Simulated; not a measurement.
# Se2ErRb, PBE: a self-consistent calculation at fixed positions

Program: an electronic-structure code (development build), plane waves with its own PAW datasets. The cell is a known structure type with other elements put in, then strained and with its atoms displaced. It was generated, and needn't be a real material.

## Input

Lengths are in Å, energies in eV and positions fractional. Keys for the starting density, mixing and convergence are left out.

```yaml
crystal:
  lattice:
    - [2.127285, 3.636734, 0.022849]
    - [-2.185016, 3.670065, -0.0128]
    - [-2.098645, 1.245388, 7.966461]
  atoms:
    - { symbol: Se, position: [0.255384, 0.525465, 0.746294] }
    - { symbol: Se, position: [0.716251, 0.585842, 0.296069] }
    - { symbol: Er, position: [0.555358, 0.893434, 0.545003] }
    - { symbol: Rb, position: [0.021192, 0.999087, 0.987104] }
kpoints:
  mp_grid: { grid: [5, 5, 3], shift: [0.5, 0.5, 0.5] }
magnetization:
  spin_polarized: false
scf:
  occupations: { method: fermi_dirac }
  lower_state_search: "off"
hamiltonian:
  pseudopotentials: { kind: paw }
  xc: pbe
basis:
  ecutwfc: 420
```

## Result

- Free energy: -26296.7666 eV per cell, -6574.1916 eV per atom (its zero depends on the PAW datasets)
- Energy extrapolated to zero smearing: -26296.4481 eV per cell
- Valence electrons: 63
- k-points at the start of the run: 38
- Spin: not polarised

Electrons near each atom are the smooth valence density's integral over a sphere (radii in Å: Se 1.40, Er 1.40, Rb 1.40). The spheres may overlap, only waves up to 11 Å⁻¹ are summed, and the values aren't ionic charges.

| Atom | Electrons |
|---|---|
| Se 1 | 15.14 |
| Se 2 | 14.96 |
| Er 3 | 19.92 |
| Rb 4 | 7.51 |

Long-wave Fourier components of the smooth valence density, as its integral over the cell times exp(-iG·r), in electrons:

| h k l | d, Å | Re | Im |
|---|---|---|---|
| 0 0 1 | 7.982 | -16.4 | 6.91 |
| 0 0 2 | 3.991 | -3.81 | -1.73 |
| 0 1 1 | 3.687 | -2.40 | -9.67 |
| 1 0 0 | 3.654 | -13.1 | 4.52 |
| 1 1 0 | 3.610 | -11.7 | -5.30 |
| 0 1 0 | 3.582 | -4.76 | 18.2 |
| 1 0 -1 | 3.509 | -1.81 | -7.20 |
| 1 1 1 | 3.497 | -0.80 | 9.38 |
| 1 0 1 | 3.162 | 39.2 | -10.1 |
| 0 1 2 | 3.153 | 35.3 | -9.10 |
| 1 1 -1 | 3.114 | 38.6 | 4.69 |
| 0 1 -1 | 2.966 | -4.90 | -11.9 |
| 1 1 2 | 2.909 | -2.96 | -0.49 |
| 1 0 -2 | 2.900 | -1.58 | -1.02 |

This state isn't known to be the ground state.
